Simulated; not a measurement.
# SmRh3B2, PBE: a self-consistent calculation at fixed positions

Program: an electronic-structure code (development build), plane waves with its own PAW datasets. The cell is strained, with displaced atoms. It was generated, and needn't be a real material.

## Input

Lengths are in Å, energies in eV and positions fractional. Keys for the starting density, mixing and convergence are left out.

```yaml
crystal:
  lattice:
    - [5.469826, -0.019645, 0.020877]
    - [-2.751926, 4.772688, 0.014184]
    - [0.011947, 0.01627, 3.186262]
  atoms:
    - { symbol: Sm, position: [0.978846, 0.993334, 0.96181] }
    - { symbol: Rh, position: [0.48028, 0.976056, 0.535195] }
    - { symbol: Rh, position: [0.504904, 0.465527, 0.556709] }
    - { symbol: Rh, position: [0.985789, 0.51551, 0.419812] }
    - { symbol: B, position: [0.337847, 0.701479, 0.004622] }
    - { symbol: B, position: [0.639506, 0.326366, 0.98235] }
kpoints:
  mp_grid: { grid: [4, 4, 6], shift: [0.5, 0.5, 0.0] }
magnetization:
  spin_polarized: false
scf:
  occupations: { method: fermi_dirac }
  lower_state_search: "off"
hamiltonian:
  pseudopotentials: { kind: paw }
  xc: pbe
basis:
  ecutwfc: 420
```

## Result

- Free energy: -27763.5264 eV per cell, -4627.2544 eV per atom (its zero depends on the PAW datasets)
- Energy extrapolated to zero smearing: -27763.1269 eV per cell
- Valence electrons: 73
- k-points at the start of the run: 48
- Spin: not polarised

Electrons near each atom are the smooth valence density's integral over a sphere (radii in Å: Sm 1.40, Rh 1.40, B 1.15). The spheres may overlap, only waves up to 11 Å⁻¹ are summed, and the values aren't ionic charges.

| Atom | Electrons |
|---|---|
| Sm 1 | 13.77 |
| Rh 2 | 16.71 |
| Rh 3 | 16.68 |
| Rh 4 | 16.53 |
| B 5 | 3.01 |
| B 6 | 3.20 |

Long-wave Fourier components of the smooth valence density, as its integral over the cell times exp(-iG·r), in electrons:

| h k l | d, Å | Re | Im |
|---|---|---|---|
| 0 1 0 | 4.763 | -3.35 | 1.13 |
| 1 -1 0 | 4.758 | -4.40 | -4.95 |
| 1 0 0 | 4.729 | -4.46 | 1.37 |
| 0 0 1 | 3.186 | -19.4 | 3.31 |
| 1 -2 0 | 2.755 | 0.90 | 10.0 |
| 1 1 0 | 2.737 | 0.18 | 0.52 |
| 2 -1 0 | 2.735 | 0.59 | 3.29 |
| 0 1 1 | 2.661 | 15.3 | 5.30 |
| 1 0 1 | 2.657 | 16.1 | -7.37 |
| 1 -1 1 | 2.649 | 14.9 | 11.5 |
| 1 -1 -1 | 2.646 | 15.1 | -3.48 |
| 0 1 -1 | 2.636 | 13.3 | -5.07 |
| 1 0 -1 | 2.628 | 15.6 | 9.31 |
| 0 2 0 | 2.381 | 29.4 | 5.33 |

This state isn't known to be the ground state.
